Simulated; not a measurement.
# La4Co2O8, r2SCAN: a self-consistent calculation at fixed positions

Program: an electronic-structure code (development build), plane waves with its own PAW datasets. The cell is a slab in vacuum. It was generated, and needn't be a real material.

## Input

Lengths are in Å, energies in eV and positions fractional. Keys for the starting density, mixing and convergence are left out.

```yaml
crystal:
  lattice:
    - [5.577187, 0.0, 0.0]
    - [-0.031847, -6.916629, 0.0]
    - [0.0, 0.0, 21.86465172]
  atoms:
    - { symbol: La, position: [0.963384, 0.507061, 0.54645305] }
    - { symbol: La, position: [0.501757, 0.676529, 0.42136333] }
    - { symbol: La, position: [0.516157, 0.129775, 0.4854394] }
    - { symbol: La, position: [0.981627, 0.971263, 0.60558731] }
    - { symbol: Co, position: [0.996698, 0.898717, 0.44792469] }
    - { symbol: Co, position: [0.470431, 0.715908, 0.56803191] }
    - { symbol: O, position: [0.742493, 0.01599, 0.39745915] }
    - { symbol: O, position: [0.252137, 0.978128, 0.38875534] }
    - { symbol: O, position: [0.237633, 0.80033, 0.51406124] }
    - { symbol: O, position: [0.760539, 0.832391, 0.51312313] }
    - { symbol: O, position: [0.981746, 0.179471, 0.49234597] }
    - { symbol: O, position: [0.516112, 0.007137, 0.61124467] }
    - { symbol: O, position: [0.488575, 0.466284, 0.52495556] }
    - { symbol: O, position: [0.039091, 0.623482, 0.41663291] }
kpoints:
  mp_grid: { grid: [3, 3, 1], shift: [0.0, 0.0, 0.0] }
magnetization:
  spin_polarized: false
scf:
  occupations: { method: fermi_dirac, width: 0.084 }
  lower_state_search: "off"
hamiltonian:
  pseudopotentials: { kind: paw }
  xc: r2scan
efield:
  axis: 3
  dipole_correction: true
  amplitude: -0.057
basis:
  ecutwfc: 500
```

## Result

- Free energy: -39875.0581 eV per cell, -2848.2184 eV per atom (its zero depends on the PAW datasets)
- Energy extrapolated to zero smearing: -39874.9459 eV per cell
- Valence electrons: 126
- k-points at the start of the run: 5
- Spin: not polarised

Electrons near each atom are the smooth valence density's integral over a sphere (radii in Å: La 1.40, Co 1.39, O 0.95). The spheres may overlap, only waves up to 11 Å⁻¹ are summed, and the values aren't ionic charges.

| Atom | Electrons |
|---|---|
| La 1 | 8.09 |
| La 2 | 8.05 |
| La 3 | 8.11 |
| La 4 | 8.06 |
| Co 5 | 16.89 |
| Co 6 | 16.81 |
| O 7 | 5.51 |
| O 8 | 5.47 |
| O 9 | 5.70 |
| O 10 | 5.69 |
| O 11 | 5.55 |
| O 12 | 5.49 |
| O 13 | 5.63 |
| O 14 | 5.50 |

Long-wave Fourier components of the smooth valence density, as the integral over the cell of the density times exp(-iG·r), in electrons:

| h k l | d, Å | Re | Im |
|---|---|---|---|
| 0 0 1 | 21.865 | -113 | 0.17 |
| 0 0 2 | 10.932 | 79.8 | 0.13 |
| 0 0 3 | 7.288 | -39.0 | -0.60 |
| 0 1 0 | 6.917 | 26.2 | 36.4 |
| 0 1 1 | 6.595 | -21.6 | -36.2 |
| 0 1 -1 | 6.595 | -21.2 | -28.7 |
| 0 1 2 | 5.845 | 10.2 | 30.0 |
| 0 1 -2 | 5.845 | 8.76 | 13.8 |
| 1 0 0 | 5.577 | 0.26 | 0.31 |
| 0 0 4 | 5.466 | 4.65 | 0.41 |
| 1 0 1 | 5.404 | -1.41 | -8.43 |
| 1 0 -1 | 5.404 | 0.20 | 7.38 |
| 0 1 3 | 5.017 | 1.43 | -20.9 |
| 0 1 -3 | 5.017 | 4.81 | 5.09 |

This state isn't known to be the ground state. Spin polarisation was switched off, and a magnetic state may lie much lower.
